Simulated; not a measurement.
# LuFe2O4, r2SCAN +U: a self-consistent calculation at fixed positions

Program: an electronic-structure code (development build), plane waves with its own PAW datasets. The cell matches entry 9007824 of the Crystallography Open Database, at 1.049 times its volume per atom.

## Input

Lengths are in Å, energies in eV and positions fractional. Keys for the starting density, mixing and convergence are left out.

```yaml
crystal:
  lattice:
    - [1.7481834, 1.00931856, 8.56325327]
    - [-1.7481834, 1.00931856, 8.56325327]
    - [0.0, -2.01862695, 8.56325327]
  atoms:
    - { symbol: Lu, position: [0.0, 0.0, 0.0], spin: 0.0 }
    - { symbol: Fe, position: [0.21518, 0.21518, 0.21518], spin: 4.0 }
    - { symbol: Fe, position: [0.78482, 0.78482, 0.78482], spin: 4.0 }
    - { symbol: O, position: [0.1281, 0.1281, 0.1281], spin: 0.0 }
    - { symbol: O, position: [0.8719, 0.8719, 0.8719], spin: 0.0 }
    - { symbol: O, position: [0.2926, 0.2926, 0.2926], spin: 0.0 }
    - { symbol: O, position: [0.7074, 0.7074, 0.7074], spin: 0.0 }
kpoints:
  mp_grid: { grid: [6, 6, 6], shift: [0.5, 0.5, 0.5] }
magnetization:
  spin_polarized: true
scf:
  occupations: { method: methfessel_paxton, width: 0.0137 }
hamiltonian:
  pseudopotentials: { kind: paw }
  xc: r2scan
  hubbard:
    projectors: all-electron-ortho-atomic
    sites: [{ species: Fe, l: d, u_eff: 5.28 }]
basis:
  ecutwfc: 500
```

## Result

- Free energy: -25992.2901 eV per cell, -3713.1843 eV per atom (its zero depends on the PAW datasets)
- Energy extrapolated to zero smearing: -25992.2901 eV per cell
- Valence electrons: 81
- k-points at the start of the run: 108 (the crystal's symmetry wasn't imposed)
- Spin: collinear
- Total spin moment of the cell: about 9.0 μB

Electrons near each atom are the smooth valence density's integral over a sphere (radii in Å: Lu 1.40, Fe 1.40, O 0.95). The spheres may overlap, only waves up to 11 Å⁻¹ are summed, and the values aren't ionic charges. The spin moments are the program's own, from other spheres that don't overlap.

| Atom | Electrons | Spin moment, μB |
|---|---|---|
| Lu 1 | 22.97 | 0.01 |
| Fe 2 | 15.41 | 3.74 |
| Fe 3 | 15.42 | 3.73 |
| O 4 | 5.74 | 0.27 |
| O 5 | 5.74 | 0.27 |
| O 6 | 5.78 | 0.06 |
| O 7 | 5.78 | 0.06 |

Long-wave Fourier components of the smooth valence density, as its integral over the cell times exp(-iG·r), in electrons:

| h k l | d, Å | Re | Im |
|---|---|---|---|
| 1 1 1 | 8.563 | 4.78 | 0.00 |
| 2 2 2 | 4.282 | 15.2 | 0.00 |
| 0 0 1 | 3.007 | 26.0 | -0.01 |
| 0 1 0 | 3.007 | 26.0 | 0.01 |
| 1 0 0 | 3.007 | 26.0 | 0.01 |
| 1 1 0 | 2.947 | -11.2 | -0.04 |
| 0 1 1 | 2.947 | -11.2 | 0.01 |
| 1 0 1 | 2.947 | -11.2 | 0.03 |
| 3 3 3 | 2.854 | 36.0 | 0.00 |
| 1 1 2 | 2.739 | 25.5 | -0.02 |
| 1 2 1 | 2.739 | 25.5 | 0.01 |
| 2 1 1 | 2.739 | 25.5 | 0.01 |
| 2 2 1 | 2.609 | 20.8 | 0.02 |
| 1 2 2 | 2.609 | 20.9 | -0.01 |

This state isn't known to be the ground state.
